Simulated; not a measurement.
# Rh4La2, PBE: a self-consistent calculation at fixed positions

Program: an electronic-structure code (development build), plane waves with its own PAW datasets. The cell is strained, with displaced atoms. It was generated, and needn't be a real material.

## Input

Lengths are in Å, energies in eV and positions fractional. Keys for the starting density, mixing and convergence are left out.

```yaml
crystal:
  lattice:
    - [-0.039475, 4.01943, 3.949993]
    - [3.878273, 0.041354, 3.869164]
    - [3.898823, 3.959151, 0.020804]
  atoms:
    - { symbol: Rh, position: [0.637616, 0.617291, 0.618043] }
    - { symbol: Rh, position: [0.110572, 0.613402, 0.643904] }
    - { symbol: Rh, position: [0.633269, 0.630049, 0.118493] }
    - { symbol: Rh, position: [0.631535, 0.108858, 0.640696] }
    - { symbol: La, position: [0.002235, 0.007518, 0.98816] }
    - { symbol: La, position: [0.267191, 0.232851, 0.253053] }
kpoints:
  mp_grid: { grid: [4, 4, 4], shift: [0.5, 0.0, 0.0] }
magnetization:
  spin_polarized: false
scf:
  occupations: { method: fermi_dirac }
  lower_state_search: "off"
hamiltonian:
  pseudopotentials: { kind: paw }
  xc: pbe
basis:
  ecutwfc: 420
```

## Result

- Free energy: -38115.5672 eV per cell, -6352.5945 eV per atom (its zero depends on the PAW datasets)
- Energy extrapolated to zero smearing: -38115.4993 eV per cell
- Valence electrons: 90
- k-points at the start of the run: 32
- Spin: not polarised

Electrons near each atom are the smooth valence density's integral over a sphere (radii in Å: Rh 1.40, La 1.40). The spheres may overlap, only waves up to 11 Å⁻¹ are summed, and the values aren't ionic charges.

| Atom | Electrons |
|---|---|
| Rh 1 | 16.20 |
| Rh 2 | 16.21 |
| Rh 3 | 16.22 |
| Rh 4 | 16.23 |
| La 5 | 8.30 |
| La 6 | 8.28 |

Long-wave Fourier components of the smooth valence density, as the integral over the cell of the density times exp(-iG·r), in electrons:

| h k l | d, Å | Re | Im |
|---|---|---|---|
| 1 0 0 | 4.602 | -10.9 | 15.2 |
| 1 1 1 | 4.540 | -13.0 | -12.1 |
| 0 0 1 | 4.509 | -10.6 | 15.2 |
| 0 1 0 | 4.477 | -11.9 | 12.5 |
| 1 0 1 | 3.968 | -1.71 | 1.24 |
| 0 1 1 | 3.908 | 0.48 | -0.29 |
| 1 1 0 | 3.898 | -4.34 | -0.51 |
| 2 1 1 | 2.817 | 6.99 | -2.91 |
| 1 -1 0 | 2.791 | 6.79 | -0.85 |
| 1 0 -1 | 2.781 | 6.94 | -2.43 |
| 1 1 2 | 2.778 | 6.68 | -2.48 |
| 0 1 -1 | 2.745 | 6.63 | 0.69 |
| 1 2 1 | 2.739 | 6.54 | -0.62 |
| 2 0 1 | 2.409 | 16.2 | 13.6 |

This state isn't known to be the ground state.
